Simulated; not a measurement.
# ReF2, a composed functional: a self-consistent calculation at fixed positions

Program: an electronic-structure code (development build), plane waves with its own PAW datasets. The cell is a known structure type with other elements put in, at an estimated volume. It was generated, and needn't be a real material.

## Input

Lengths are in Å, energies in eV and positions fractional. Keys for the starting density, mixing and convergence are left out.

```yaml
crystal:
  lattice:
    - [0.0, 2.535811, 2.535811]
    - [2.535811, 0.0, 2.535811]
    - [2.535811, 2.535811, 0.0]
  atoms:
    - { symbol: Re, position: [0.0, 0.0, 0.0] }
    - { symbol: F, position: [0.25, 0.25, 0.25] }
    - { symbol: F, position: [0.75, 0.75, 0.75] }
kpoints:
  mp_grid: { grid: [4, 4, 4], shift: [0, 0, 0] }
magnetization:
  spin_polarized: false
scf:
  occupations: { method: gaussian, width: 0.0533 }
hamiltonian:
  pseudopotentials: { kind: paw }
  xc:
    exchange: pbe
    correlation: pbe
    exx: [{ coeff: 0.293, omega: 0.564 }, { coeff: 0.094 }]
basis:
  ecutwfc: 420
```

## Result

The hybrid ran on the mesh above. Its free energy and density were then corrected to a 6×6×6 mesh, by adding the change that a PBE run showed between the two meshes.

- Free energy: -12478.7393 eV per cell, -4159.5798 eV per atom (its zero depends on the PAW datasets)
- Valence electrons: 29
- k-points at the start of the run: 8
- Spin: not polarised

Electrons near each atom are the smooth valence density's integral over a sphere (radii in Å: Re 1.40, F 0.96). The spheres may overlap, only waves up to 11 Å⁻¹ are summed, and the values aren't ionic charges.

| Atom | Electrons |
|---|---|
| Re 1 | 13.56 |
| F 2 | 6.80 |
| F 3 | 6.80 |

Long-wave Fourier components of the smooth valence density, as its integral over the cell times exp(-iG·r), in electrons:

| h k l | d, Å | Re | Im |
|---|---|---|---|
| 0 0 1 | 2.928 | 8.01 | 0.00 |
| 0 1 0 | 2.928 | 8.01 | 0.00 |
| 1 0 0 | 2.928 | 8.01 | 0.00 |
| 1 1 1 | 2.928 | 8.01 | 0.00 |
| 0 1 1 | 2.536 | -2.90 | 0.00 |
| 1 0 1 | 2.536 | -2.90 | 0.00 |
| 1 1 0 | 2.536 | -2.90 | 0.00 |
| 0 1 -1 | 1.793 | 10.6 | 0.00 |
| 1 0 -1 | 1.793 | 10.6 | 0.00 |
| 1 1 2 | 1.793 | 10.6 | 0.00 |
| 1 2 1 | 1.793 | 10.6 | 0.00 |
| 1 -1 0 | 1.793 | 10.6 | 0.00 |
| 2 1 1 | 1.793 | 10.6 | 0.00 |
| 0 1 2 | 1.529 | 2.48 | 0.00 |

This state isn't known to be the ground state.
